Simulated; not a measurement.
# Fe2S2, PBE: a self-consistent calculation at fixed positions

Program: an electronic-structure code (development build), plane waves with its own PAW datasets. The cell is a known structure type with other elements put in, at an estimated volume. It was generated, and needn't be a real material.

## Input

Lengths are in Å, energies in eV and positions fractional. Keys for the starting density, mixing and convergence are left out.

```yaml
crystal:
  lattice:
    - [0.0, 2.549208, 2.549208]
    - [2.549208, 0.0, 2.549208]
    - [5.098416, 5.098416, 0.0]
  atoms:
    - { symbol: Fe, position: [0.0, 0.0, 0.0], spin: 3.27, spin_axis: [0.0, 0.0, 1.0] }
    - { symbol: S, position: [0.5, 0.5, 0.25] }
    - { symbol: Fe, position: [0.0, 0.0, 0.5], spin: 3.27, spin_axis: [0.86603, 0.0, -0.5] }
    - { symbol: S, position: [0.5, 0.5, 0.75] }
kpoints:
  mp_grid: { grid: [6, 6, 3], shift: [0.0, 0.0, 0.0] }
magnetization:
  noncollinear: true
  spin_orbit: false
scf:
  occupations: { method: gaussian, width: 0.0316 }
hamiltonian:
  pseudopotentials: { kind: paw }
  xc: pbe
basis:
  ecutwfc: 420
```

## Result

The moments were held by a constraint that the input above leaves out: spin_locking {"lock_directions": true}.

- Free energy: -10765.4350 eV per cell, -2691.3588 eV per atom (its zero depends on the PAW datasets)
- Energy extrapolated to zero smearing: -10765.4332 eV per cell
- Valence electrons: 44
- k-points at the start of the run: 108 (the crystal's symmetry wasn't imposed)
- Spin: spinor wavefunctions
- Total spin moment of the cell: about (3.1, 0.0, 1.8) μB

Electrons near each atom are the smooth valence density's integral over a sphere (radii in Å: Fe 1.40, S 1.32). The spheres may overlap, only waves up to 11 Å⁻¹ are summed, and the values aren't ionic charges. The spin moments are the program's own, under a smooth weight round each atom that overlaps its neighbours', so an atom can show some of a neighbour's spin and they needn't add up to the total.

| Atom | Electrons | Spin moment (x, y, z), μB |
|---|---|---|
| Fe 1 | 15.14 | 0.01, 0.00, 3.08 |
| S 2 | 5.40 | 0.09, 0.00, 0.05 |
| Fe 3 | 15.14 | 2.67, 0.00, -1.53 |
| S 4 | 5.40 | 0.09, 0.00, 0.05 |

Long-wave Fourier components of the smooth valence density, as the integral over the cell of the density times exp(-iG·r), in electrons:

| h k l | d, Å | Re | Im |
|---|---|---|---|
| 0 0 2 | 2.944 | 17.3 | 0.00 |
| 0 1 0 | 2.944 | 17.3 | 0.00 |
| 1 0 0 | 2.944 | 17.3 | 0.00 |
| 1 1 2 | 2.944 | 17.3 | 0.00 |
| 0 1 2 | 2.549 | 24.2 | 0.00 |
| 1 0 2 | 2.549 | 24.2 | 0.00 |
| 1 1 0 | 2.549 | 24.2 | 0.00 |
| 0 1 -2 | 1.803 | 16.0 | 0.00 |
| 1 0 -2 | 1.803 | 16.0 | 0.00 |
| 1 1 4 | 1.803 | 16.0 | 0.00 |
| 1 2 2 | 1.803 | 16.0 | 0.00 |
| 1 -1 0 | 1.803 | 16.0 | 0.00 |
| 2 1 2 | 1.803 | 16.0 | 0.00 |
| 0 1 4 | 1.537 | 12.4 | 0.00 |
